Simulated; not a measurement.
# NiN2B2S2, r2SCAN: a self-consistent calculation at fixed positions

Program: an electronic-structure code (development build), plane waves with its own PAW datasets. The cell is a known structure type with other elements put in, at an estimated volume. It was generated, and needn't be a real material.

## Input

Lengths are in Å, energies in eV and positions fractional. Keys for the starting density, mixing and convergence are left out.

```yaml
crystal:
  lattice:
    - [0.0, 3.552903, 0.0]
    - [5.157722, -1.776451, 0.0]
    - [1.820228, 0.0, -5.769864]
  atoms:
    - { symbol: Ni, position: [0.0, 0.0, 0.0] }
    - { symbol: "N", position: [0.8675, 0.735, 0.8301] }
    - { symbol: "N", position: [0.1325, 0.265, 0.1699] }
    - { symbol: B, position: [0.7633, 0.5266, 0.7914] }
    - { symbol: B, position: [0.2367, 0.4734, 0.2086] }
    - { symbol: S, position: [0.6222, 0.2444, 0.7457] }
    - { symbol: S, position: [0.3778, 0.7556, 0.2543] }
kpoints:
  mp_grid: { grid: [5, 4, 3], shift: [0.5, 0.0, 0.5] }
magnetization:
  spin_polarized: false
scf:
  occupations: { method: fermi_dirac, width: 0.055 }
  lower_state_search: "off"
hamiltonian:
  pseudopotentials: { kind: paw }
  xc: r2scan
basis:
  ecutwfc: 500
```

## Result

- Free energy: -8736.1982 eV per cell, -1248.0283 eV per atom (its zero depends on the PAW datasets)
- Energy extrapolated to zero smearing: -8736.1947 eV per cell
- Valence electrons: 46
- k-points at the start of the run: 31
- Spin: not polarised

Electrons near each atom are the smooth valence density's integral over a sphere (radii in Å: Ni 1.38, N 1.02, B 1.15, S 1.32). The spheres may overlap, only waves up to 11 Å⁻¹ are summed, and the values aren't ionic charges.

| Atom | Electrons |
|---|---|
| Ni 1 | 17.82 |
| N 2 | 5.22 |
| N 3 | 5.22 |
| B 4 | 4.80 |
| B 5 | 4.80 |
| S 6 | 5.66 |
| S 7 | 5.66 |

Long-wave Fourier components of the smooth valence density, as its integral over the cell times exp(-iG·r), in electrons:

| h k l | d, Å | Re | Im |
|---|---|---|---|
| 0 0 1 | 5.770 | 21.7 | 0.00 |
| 0 1 0 | 4.919 | 11.1 | 0.00 |
| 0 1 1 | 4.465 | 13.9 | 0.00 |
| 1 0 0 | 3.342 | 15.0 | 0.00 |
| 1 -1 0 | 3.342 | 15.0 | 0.00 |
| 0 1 -1 | 3.287 | 13.8 | 0.00 |
| 1 0 1 | 3.029 | 5.09 | 0.00 |
| 1 -1 -1 | 3.029 | 5.09 | 0.00 |
| 0 1 2 | 2.898 | 9.67 | 0.00 |
| 0 0 2 | 2.885 | 2.65 | 0.00 |
| 1 0 -1 | 2.772 | 24.8 | 0.00 |
| 1 -1 1 | 2.772 | 24.8 | 0.00 |
| 0 2 1 | 2.557 | 12.2 | 0.00 |
| 0 2 0 | 2.459 | 4.87 | 0.00 |

This state isn't known to be the ground state.
